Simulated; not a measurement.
# Li2Mn4O8, RPBE: a self-consistent calculation at fixed positions

Program: an electronic-structure code (development build), plane waves with its own PAW datasets. The cell matches entry 1514050 of the Crystallography Open Database, at 1.027 times its volume per atom.

## Input

Lengths are in Å, energies in eV and positions fractional. Keys for the starting density, mixing and convergence are left out.

```yaml
crystal:
  lattice:
    - [0.0, 4.15499296, 4.15499296]
    - [4.15499296, 0.0, 4.15499296]
    - [4.15499296, 4.15499296, 0.0]
  atoms:
    - { symbol: Li, position: [0.0, 0.0, 0.0], spin: 0.0 }
    - { symbol: Li, position: [0.25, 0.25, 0.25], spin: 0.0 }
    - { symbol: Mn, position: [0.625, 0.625, 0.625], spin: 4.5 }
    - { symbol: Mn, position: [0.125, 0.625, 0.625], spin: 4.5 }
    - { symbol: Mn, position: [0.625, 0.625, 0.125], spin: 4.5 }
    - { symbol: Mn, position: [0.625, 0.125, 0.625], spin: 4.5 }
    - { symbol: O, position: [0.388, 0.388, 0.388], spin: 0.0 }
    - { symbol: O, position: [0.414, 0.862, 0.862], spin: 0.0 }
    - { symbol: O, position: [0.388, 0.388, 0.836], spin: 0.0 }
    - { symbol: O, position: [0.862, 0.414, 0.862], spin: 0.0 }
    - { symbol: O, position: [0.836, 0.388, 0.388], spin: 0.0 }
    - { symbol: O, position: [0.862, 0.862, 0.862], spin: 0.0 }
    - { symbol: O, position: [0.388, 0.836, 0.388], spin: 0.0 }
    - { symbol: O, position: [0.862, 0.862, 0.414], spin: 0.0 }
kpoints:
  mp_grid: { grid: [4, 4, 4], shift: [0.0, 0.0, 0.0] }
magnetization:
  spin_polarized: true
scf:
  occupations: { method: fermi_dirac }
hamiltonian:
  pseudopotentials: { kind: paw }
  xc: rpbe
basis:
  ecutwfc: 420
```

## Result

- Free energy: -20584.5552 eV per cell, -1470.3254 eV per atom (its zero depends on the PAW datasets)
- Energy extrapolated to zero smearing: -20584.4645 eV per cell
- Valence electrons: 114
- k-points at the start of the run: 8
- Spin: collinear
- Total spin moment of the cell: about 10.1 μB

Electrons near each atom are the smooth valence density's integral over a sphere (radii in Å: Li 1.40, Mn 1.40, O 0.95). The spheres may overlap, only waves up to 11 Å⁻¹ are summed, and the values aren't ionic charges. The spin moments are the program's own, from other spheres that don't overlap.

| Atom | Electrons | Spin moment, μB |
|---|---|---|
| Li 1 | 3.40 | 0.01 |
| Li 2 | 3.40 | 0.01 |
| Mn 3 | 15.28 | 2.20 |
| Mn 4 | 15.28 | 2.20 |
| Mn 5 | 15.28 | 2.20 |
| Mn 6 | 15.28 | 2.20 |
| O 7 | 5.69 | 0.01 |
| O 8 | 5.69 | 0.01 |
| O 9 | 5.69 | 0.01 |
| O 10 | 5.69 | 0.01 |
| O 11 | 5.69 | 0.01 |
| O 12 | 5.69 | 0.01 |
| O 13 | 5.69 | 0.01 |
| O 14 | 5.69 | 0.01 |

Long-wave Fourier components of the smooth valence density, as its integral over the cell times exp(-iG·r), in electrons:

| h k l | d, Å | Re | Im |
|---|---|---|---|
| 0 0 1 | 4.798 | -19.1 | 19.1 |
| 0 1 0 | 4.798 | -19.1 | 19.1 |
| 1 0 0 | 4.798 | -19.1 | 19.1 |
| 1 1 1 | 4.798 | -19.1 | -19.1 |
| 0 1 -1 | 2.938 | 4.63 | 0.00 |
| 1 0 -1 | 2.938 | 4.63 | 0.00 |
| 1 1 2 | 2.938 | 4.63 | 0.00 |
| 1 2 1 | 2.938 | 4.63 | 0.00 |
| 1 -1 0 | 2.938 | 4.63 | 0.00 |
| 2 1 1 | 2.938 | 4.63 | 0.00 |
| 0 1 2 | 2.506 | 13.7 | 13.7 |
| 0 2 1 | 2.506 | 13.7 | 13.7 |
| 1 0 2 | 2.506 | 13.7 | 13.7 |
| 1 1 -1 | 2.506 | 13.7 | -13.7 |

This state isn't known to be the ground state.
